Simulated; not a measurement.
# Tm2O2I2, PBE with spin-orbit coupling: a self-consistent calculation at fixed positions

Program: an electronic-structure code (development build), plane waves with its own PAW datasets. The cell is a known structure type with other elements put in, at an estimated volume. It was generated, and needn't be a real material.

## Input

Lengths are in Å, energies in eV and positions fractional. Keys for the starting density, mixing and convergence are left out.

```yaml
crystal:
  lattice:
    - [4.070964, 0.0, 0.0]
    - [0.0, 4.070964, 0.0]
    - [0.0, 0.0, 9.234702]
  atoms:
    - { symbol: Tm, position: [0.0, 0.5, 0.13], spin: 2, spin_axis: [0.41197, -0.18375, 0.89248] }
    - { symbol: Tm, position: [0.5, 0.0, 0.87], spin: 2, spin_axis: [0.41197, -0.18375, 0.89248] }
    - { symbol: O, position: [0.0, 0.0, 0.0] }
    - { symbol: O, position: [0.5, 0.5, 0.0] }
    - { symbol: I, position: [0.0, 0.5, 0.67] }
    - { symbol: I, position: [0.5, 0.0, 0.33] }
kpoints:
  mp_grid: { grid: [5, 5, 2], shift: [0.5, 0.5, 0.5] }
magnetization:
  noncollinear: true
  spin_orbit: true
scf:
  occupations: { method: fermi_dirac, width: 0.0452 }
hamiltonian:
  pseudopotentials: { kind: paw_fr }
  xc: pbe
basis:
  ecutwfc: 420
```

## Result

- Free energy: -42029.1536 eV per cell, -7004.8589 eV per atom (its zero depends on the PAW datasets)
- Energy extrapolated to zero smearing: -42029.1264 eV per cell
- Valence electrons: 92
- k-points at the start of the run: 25
- Spin: spinor wavefunctions
- Total spin moment of the cell: about (-0.8, -1.2, 2.4) μB

Electrons near each atom are the smooth valence density's integral over a sphere (radii in Å: Tm 1.40, O 0.95, I 1.40). The spheres may overlap, only waves up to 11 Å⁻¹ are summed, and the values aren't ionic charges. The spin moments are the program's own, under a smooth weight round each atom that overlaps its neighbours', so an atom can show some of a neighbour's spin and they needn't add up to the total.

| Atom | Electrons | Spin moment (x, y, z), μB |
|---|---|---|
| Tm 1 | 20.65 | -0.34, -0.54, 1.05 |
| Tm 2 | 20.65 | -0.34, -0.54, 1.05 |
| O 3 | 5.61 | -0.03, -0.05, 0.10 |
| O 4 | 5.61 | -0.03, -0.05, 0.10 |
| I 5 | 15.10 | -0.01, -0.01, 0.02 |
| I 6 | 15.10 | -0.01, -0.01, 0.02 |

Long-wave Fourier components of the smooth valence density, as its integral over the cell times exp(-iG·r), in electrons:

| h k l | d, Å | Re | Im |
|---|---|---|---|
| 0 0 1 | 9.235 | 26.1 | 0.00 |
| 0 0 2 | 4.617 | -5.69 | 0.00 |
| 0 1 1 | 3.725 | 0.00 | 4.38 |
| 0 1 -1 | 3.725 | 0.00 | -4.38 |
| 1 0 1 | 3.725 | 0.00 | -4.38 |
| 1 0 -1 | 3.725 | 0.00 | 4.38 |
| 0 0 3 | 3.078 | 5.34 | 0.00 |
| 0 1 2 | 3.054 | 0.00 | 48.9 |
| 0 1 -2 | 3.054 | 0.00 | -48.9 |
| 1 0 2 | 3.054 | 0.00 | -48.9 |
| 1 0 -2 | 3.054 | 0.00 | 48.9 |
| 1 1 0 | 2.879 | -41.1 | 0.00 |
| 1 -1 0 | 2.879 | -41.1 | 0.00 |
| 1 1 1 | 2.748 | -2.81 | 0.00 |

This state isn't known to be the ground state. An open f shell has many self-consistent states, and a run often ends in a higher one.
